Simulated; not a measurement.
# Rh2Cr6, PBE +U: a self-consistent calculation at fixed positions

Program: an electronic-structure code (development build), plane waves with its own PAW datasets. The cell is a crystal's, with a point defect. It was generated, and needn't be a real material.

## Input

Lengths are in Å, energies in eV and positions fractional. Keys for the starting density, mixing and convergence are left out.

```yaml
crystal:
  lattice:
    - [4.832461, -0.021634, 0.030677]
    - [-0.021634, 4.799979, -0.029158]
    - [0.030677, -0.029158, 4.696874]
  atoms:
    - { symbol: Rh, position: [0.252431, 0.95269, 0.500663] }
    - { symbol: Cr, position: [0.556415, 0.794865, 0.993173] }
    - { symbol: Cr, position: [0.784689, 0.980419, 0.502748] }
    - { symbol: Cr, position: [0.513898, 0.231902, 0.990548] }
    - { symbol: Cr, position: [0.973461, 0.476941, 0.782193] }
    - { symbol: Cr, position: [0.035342, 0.460385, 0.304008] }
    - { symbol: Rh, position: [0.980583, 0.953498, 0.049968] }
    - { symbol: Cr, position: [0.521204, 0.447821, 0.524824] }
kpoints:
  mp_grid: { grid: [4, 4, 4], shift: [0.0, 0.0, 0.0] }
magnetization:
  spin_polarized: false
scf:
  occupations: { method: tetrahedron }
  lower_state_search: "off"
hamiltonian:
  pseudopotentials: { kind: paw }
  xc: pbe
  hubbard:
    projectors: all-electron-ortho-atomic
    sites:
      - { species: Cr, l: d, u: 2.14, j: 0.71 }
      - { species: Rh, l: d, u: 3.48, j: 0.44 }
basis:
  ecutwfc: 420
```

## Result

- Free energy: -33054.2987 eV per cell, -4131.7873 eV per atom (its zero depends on the PAW datasets)
- Valence electrons: 118
- k-points at the start of the run: 36
- Spin: not polarised

Electrons near each atom are the smooth valence density's integral over a sphere (radii in Å: Rh 1.40, Cr 1.40). The spheres may overlap, only waves up to 11 Å⁻¹ are summed, and the values aren't ionic charges.

| Atom | Electrons |
|---|---|
| Rh 1 | 16.55 |
| Cr 2 | 13.92 |
| Cr 3 | 13.84 |
| Cr 4 | 13.70 |
| Cr 5 | 13.59 |
| Cr 6 | 13.59 |
| Rh 7 | 16.79 |
| Cr 8 | 13.54 |

Eigenvalues of the Hubbard occupation matrices (for one spin):

- Rh 1 4d: 0.79 0.81 0.83 0.85 0.88
- Cr 2 3d: 0.43 0.47 0.51 0.56 0.59
- Cr 3 3d: 0.42 0.46 0.50 0.58 0.60
- Cr 4 3d: 0.40 0.47 0.51 0.59 0.61
- Cr 5 3d: 0.44 0.47 0.50 0.56 0.61
- Cr 6 3d: 0.38 0.46 0.48 0.60 0.65
- Rh 7 4d: 0.79 0.82 0.83 0.84 0.86
- Cr 8 3d: 0.44 0.45 0.50 0.57 0.62

Long-wave Fourier components of the smooth valence density, as its integral over the cell times exp(-iG·r), in electrons:

| h k l | d, Å | Re | Im |
|---|---|---|---|
| 1 0 0 | 4.832 | 4.92 | 5.21 |
| 0 1 0 | 4.800 | 8.99 | 0.80 |
| 0 0 1 | 4.696 | -2.13 | -0.57 |
| 1 -1 0 | 3.420 | -0.05 | -3.71 |
| 1 1 0 | 3.390 | -1.10 | 4.06 |
| 1 0 1 | 3.389 | -5.71 | 1.76 |
| 0 1 -1 | 3.377 | 3.35 | 7.11 |
| 1 0 -1 | 3.346 | 1.98 | 13.0 |
| 0 1 1 | 3.336 | 4.92 | -3.13 |
| 1 -1 1 | 2.788 | 5.55 | -0.81 |
| 1 1 1 | 2.749 | -4.68 | 2.62 |
| 1 1 -1 | 2.748 | -10.8 | 5.77 |
| 1 -1 -1 | 2.742 | -2.79 | 5.28 |
| 2 0 0 | 2.416 | 28.6 | -3.75 |

This state isn't known to be the ground state.
